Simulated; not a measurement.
# K6B2As4, a composed functional: a self-consistent calculation at fixed positions

Program: an electronic-structure code (development build), plane waves with its own PAW datasets. The cell is a known structure type with other elements put in, at an estimated volume. It was generated, and needn't be a real material.

## Input

Lengths are in Å, energies in eV and positions fractional. Keys for the starting density, mixing and convergence are left out.

```yaml
crystal:
  lattice:
    - [4.715914, 4.480169, 0.0]
    - [4.715914, -4.480169, 0.0]
    - [3.251845, 0.0, -8.477976]
  atoms:
    - { symbol: K, position: [0.15584, 0.25552, 0.51826] }
    - { symbol: K, position: [0.74448, 0.84416, 0.98174] }
    - { symbol: K, position: [0.84416, 0.74448, 0.48174] }
    - { symbol: K, position: [0.25552, 0.15584, 0.01826] }
    - { symbol: B, position: [0.71851, 0.28149, 0.75] }
    - { symbol: B, position: [0.28149, 0.71851, 0.25] }
    - { symbol: K, position: [0.34576, 0.65424, 0.75] }
    - { symbol: K, position: [0.65424, 0.34576, 0.25] }
    - { symbol: As, position: [0.59556, 0.15006, 0.64501] }
    - { symbol: As, position: [0.84994, 0.40444, 0.85499] }
    - { symbol: As, position: [0.40444, 0.84994, 0.35499] }
    - { symbol: As, position: [0.15006, 0.59556, 0.14501] }
kpoints:
  mp_grid: { grid: [3, 3, 2], shift: [0.5, 0.5, 0.5] }
magnetization:
  spin_polarized: false
scf:
  occupations: { method: gaussian, width: 0.0967 }
  lower_state_search: "off"
hamiltonian:
  pseudopotentials: { kind: paw }
  xc: { exchange: slater, correlation: lda }
basis:
  ecutwfc: 420
```

## Result

- Free energy: -28375.4061 eV per cell, -2364.6172 eV per atom (its zero depends on the PAW datasets)
- Energy extrapolated to zero smearing: -28375.4061 eV per cell
- Valence electrons: 120
- k-points at the start of the run: 6
- Spin: not polarised

Electrons near each atom are the smooth valence density's integral over a sphere (radii in Å: K 1.40, B 1.15, As 1.40). The spheres may overlap, only waves up to 11 Å⁻¹ are summed, and the values aren't ionic charges.

| Atom | Electrons |
|---|---|
| K 1 | 7.83 |
| K 2 | 7.83 |
| K 3 | 7.83 |
| K 4 | 7.83 |
| B 5 | 3.25 |
| B 6 | 3.25 |
| K 7 | 7.83 |
| K 8 | 7.83 |
| As 9 | 14.38 |
| As 10 | 14.38 |
| As 11 | 14.38 |
| As 12 | 14.38 |

Long-wave Fourier components of the smooth valence density, as its integral over the cell times exp(-iG·r), in electrons:

| h k l | d, Å | Re | Im |
|---|---|---|---|
| 0 1 0 | 6.281 | -8.22 | 0.00 |
| 1 0 0 | 6.281 | -8.22 | 0.00 |
| 0 1 1 | 5.806 | 7.61 | 0.00 |
| 1 0 1 | 5.806 | -7.61 | 0.00 |
| 0 1 -1 | 4.524 | -34.6 | 0.00 |
| 1 0 -1 | 4.524 | 34.6 | 0.00 |
| 1 -1 0 | 4.480 | -34.2 | 0.00 |
| 1 1 0 | 4.403 | -6.47 | 0.00 |
| 0 0 2 | 4.239 | -3.95 | 0.00 |
| 0 1 2 | 4.022 | 4.73 | 0.00 |
| 1 0 2 | 4.022 | 4.73 | 0.00 |
| 1 -1 1 | 3.961 | 0.75 | 0.00 |
| 1 -1 -1 | 3.961 | -0.75 | 0.00 |
| 1 1 2 | 3.811 | 7.09 | 0.00 |

This state isn't known to be the ground state.
